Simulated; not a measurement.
# ClLuO4Bi2, a composed functional: a self-consistent calculation at fixed positions

Program: an electronic-structure code (development build), plane waves with its own PAW datasets. The cell is strained, with displaced atoms. It was generated, and needn't be a real material.

## Input

Lengths are in Å, energies in eV and positions fractional. Keys for the starting density, mixing and convergence are left out.

```yaml
crystal:
  lattice:
    - [3.92345, 0.02952, -0.000114]
    - [0.02952, 3.75937, -0.037033]
    - [-0.000263, -0.085782, 9.04629]
  atoms:
    - { symbol: Cl, position: [0.027624, 0.003751, 0.510148] }
    - { symbol: Lu, position: [0.966852, 0.941706, 0.004423] }
    - { symbol: O, position: [0.46155, 0.038368, 0.862599] }
    - { symbol: O, position: [0.024004, 0.431207, 0.849641] }
    - { symbol: O, position: [0.53918, 0.045564, 0.142904] }
    - { symbol: O, position: [0.988877, 0.453193, 0.175341] }
    - { symbol: Bi, position: [0.464711, 0.441365, 0.735703] }
    - { symbol: Bi, position: [0.494556, 0.535333, 0.27755] }
kpoints:
  mp_grid: { grid: [3, 3, 1], shift: [0, 0, 0] }
magnetization:
  spin_polarized: false
scf:
  occupations: { method: fermi_dirac }
hamiltonian:
  pseudopotentials: { kind: paw }
  xc:
    exchange: pbe
    correlation: pbe
    exx: { coeff: 0.182, omega: 0.278 }
basis:
  ecutwfc: 420
```

## Result

The hybrid ran on the mesh above. Its free energy and density were then corrected to a 5×5×2 mesh, by adding the change that a PBE run showed between the two meshes.

- Free energy: -42883.7337 eV per cell, -5360.4667 eV per atom (its zero depends on the PAW datasets)
- Valence electrons: 86
- k-points at the start of the run: 5
- Spin: not polarised

Electrons near each atom are the smooth valence density's integral over a sphere (radii in Å: Cl 1.28, Lu 1.40, O 0.95, Bi 1.40). The spheres may overlap, only waves up to 11 Å⁻¹ are summed, and the values aren't ionic charges.

| Atom | Electrons |
|---|---|
| Cl 1 | 6.20 |
| Lu 2 | 22.92 |
| O 3 | 5.82 |
| O 4 | 5.78 |
| O 5 | 5.75 |
| O 6 | 5.73 |
| Bi 7 | 13.06 |
| Bi 8 | 12.74 |

Long-wave Fourier components of the smooth valence density, as its integral over the cell times exp(-iG·r), in electrons:

| h k l | d, Å | Re | Im |
|---|---|---|---|
| 0 0 1 | 9.045 | 27.0 | -0.69 |
| 0 0 2 | 4.522 | -1.88 | 0.75 |
| 1 0 0 | 3.923 | 4.70 | 0.35 |
| 0 1 0 | 3.759 | 4.67 | -0.78 |
| 1 0 1 | 3.599 | 20.2 | 4.08 |
| 1 0 -1 | 3.599 | 11.0 | 5.09 |
| 0 1 -1 | 3.495 | 11.3 | 2.59 |
| 0 1 1 | 3.447 | 22.2 | 3.68 |
| 0 0 3 | 3.015 | 2.92 | 1.05 |
| 1 0 2 | 2.964 | 35.4 | 2.67 |
| 1 0 -2 | 2.963 | 29.4 | 6.80 |
| 0 1 -2 | 2.918 | 35.5 | 11.6 |
| 0 1 2 | 2.864 | 34.6 | 5.91 |
| 1 1 0 | 2.735 | 13.4 | 10.3 |

This state isn't known to be the ground state.
